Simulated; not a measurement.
# Sr2Ag2N4, PBE: a self-consistent calculation at fixed positions

Program: an electronic-structure code (development build), plane waves with its own PAW datasets. The cell is a known structure type with other elements put in, at an estimated volume. It was generated, and needn't be a real material.

## Input

Lengths are in Å, energies in eV and positions fractional. Keys for the starting density, mixing and convergence are left out.

```yaml
crystal:
  lattice:
    - [3.697386, 0.0, 0.0]
    - [1.848693, -8.466132, 0.0]
    - [0.0, 0.0, -4.066606]
  atoms:
    - { symbol: Sr, position: [0.3314, 0.3372, 0.75] }
    - { symbol: Sr, position: [0.6686, 0.6628, 0.25] }
    - { symbol: Ag, position: [0.061, 0.878, 0.75] }
    - { symbol: Ag, position: [0.939, 0.122, 0.25] }
    - { symbol: "N", position: [0.945, 0.11, 0.75] }
    - { symbol: "N", position: [0.055, 0.89, 0.25] }
    - { symbol: "N", position: [0.178, 0.644, 0.75] }
    - { symbol: "N", position: [0.822, 0.356, 0.25] }
kpoints:
  mp_grid: { grid: [5, 2, 5], shift: [0.5, 0.5, 0.0] }
magnetization:
  spin_polarized: false
scf:
  occupations: { method: gaussian, width: 0.1122 }
  lower_state_search: "off"
hamiltonian:
  pseudopotentials: { kind: paw }
  xc: pbe
basis:
  ecutwfc: 420
```

## Result

- Free energy: -23800.2833 eV per cell, -2975.0354 eV per atom (its zero depends on the PAW datasets)
- Energy extrapolated to zero smearing: -23800.2580 eV per cell
- Valence electrons: 78
- k-points at the start of the run: 15
- Spin: not polarised

Electrons near each atom are the smooth valence density's integral over a sphere (radii in Å: Sr 1.40, Ag 1.40, N 1.02). The spheres may overlap, only waves up to 11 Å⁻¹ are summed, and the values aren't ionic charges.

| Atom | Electrons |
|---|---|
| Sr 1 | 8.12 |
| Sr 2 | 8.12 |
| Ag 3 | 18.75 |
| Ag 4 | 18.75 |
| N 5 | 4.86 |
| N 6 | 4.86 |
| N 7 | 4.67 |
| N 8 | 4.67 |

Long-wave Fourier components of the smooth valence density, as its integral over the cell times exp(-iG·r), in electrons:

| h k l | d, Å | Re | Im |
|---|---|---|---|
| 0 1 0 | 8.466 | 17.9 | 0.00 |
| 0 2 0 | 4.233 | -5.20 | 0.00 |
| 0 1 1 | 3.666 | -10.9 | 0.00 |
| 0 1 -1 | 3.666 | 10.9 | 0.00 |
| 1 0 0 | 3.612 | 31.1 | 0.00 |
| 1 1 0 | 3.612 | 31.1 | 0.00 |
| 1 2 0 | 3.093 | 16.6 | 0.00 |
| 1 -1 0 | 3.093 | 16.6 | 0.00 |
| 0 2 1 | 2.933 | -19.5 | 0.00 |
| 0 2 -1 | 2.933 | 19.5 | 0.00 |
| 0 3 0 | 2.822 | -4.44 | 0.00 |
| 1 0 1 | 2.701 | 19.2 | 0.00 |
| 1 0 -1 | 2.701 | -19.2 | 0.00 |
| 1 1 1 | 2.701 | -19.2 | 0.00 |

This state isn't known to be the ground state.
